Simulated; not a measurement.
# TlSm, r2SCAN: a self-consistent calculation at fixed positions

Program: an electronic-structure code (development build), plane waves with its own PAW datasets. The system is an isolated atom, molecule or cluster in a periodic box.

## Input

Lengths are in Å, energies in eV and positions fractional. Keys for the starting density, mixing and convergence are left out.

```yaml
crystal:
  lattice:
    - [12.911463, 0.0, 0.0]
    - [0.0, 15.419447, 0.0]
    - [0.0, 0.0, 10.915242]
  atoms:
    - { symbol: Tl, position: [0.775955, 0.092742, 0.090686] }
    - { symbol: Sm, position: [0.7041, 0.864746, 0.047] }
kpoints:
  mp_grid: { grid: [1, 1, 1], shift: [0.0, 0.0, 0.0] }
magnetization:
  spin_polarized: false
scf:
  occupations: { method: fermi_dirac }
  lower_state_search: standard
hamiltonian:
  pseudopotentials: { kind: paw }
  xc: r2scan
basis:
  ecutwfc: 500
```

## Result

- Free energy: -19707.3134 eV per cell, -9853.6567 eV per atom (its zero depends on the PAW datasets)
- Energy extrapolated to zero smearing: -19707.1698 eV per cell
- Valence electrons: 29
- k-points at the start of the run: 1
- Spin: not polarised

Electrons near each atom are the smooth valence density's integral over a sphere (radii in Å: Tl 1.40, Sm 1.40). The spheres may overlap, only waves up to 11 Å⁻¹ are summed, and the values aren't ionic charges.

| Atom | Electrons |
|---|---|
| Tl 1 | 11.16 |
| Sm 2 | 13.63 |

Long-wave Fourier components of the smooth valence density, as its integral over the cell times exp(-iG·r), in electrons:

| h k l | d, Å | Re | Im |
|---|---|---|---|
| 0 1 0 | 15.419 | 20.8 | 4.56 |
| 1 0 0 | 12.912 | -2.27 | 26.9 |
| 0 0 1 | 10.915 | 24.6 | -11.0 |
| 1 1 0 | 9.899 | -5.08 | 15.2 |
| 1 -1 0 | 9.899 | 2.86 | 23.6 |
| 0 1 1 | 8.909 | 17.2 | -3.37 |
| 0 1 -1 | 8.909 | 18.0 | 13.0 |
| 1 0 1 | 8.336 | 8.03 | 23.1 |
| 1 0 -1 | 8.336 | -12.6 | 22.8 |
| 0 2 0 | 7.710 | 2.95 | 3.25 |
| 1 1 1 | 7.333 | 0.81 | 12.2 |
| 1 1 -1 | 7.333 | -11.7 | 13.3 |
| 1 -1 1 | 7.333 | 12.2 | 20.5 |
| 1 -1 -1 | 7.333 | -5.99 | 19.7 |

This state isn't known to be the ground state.
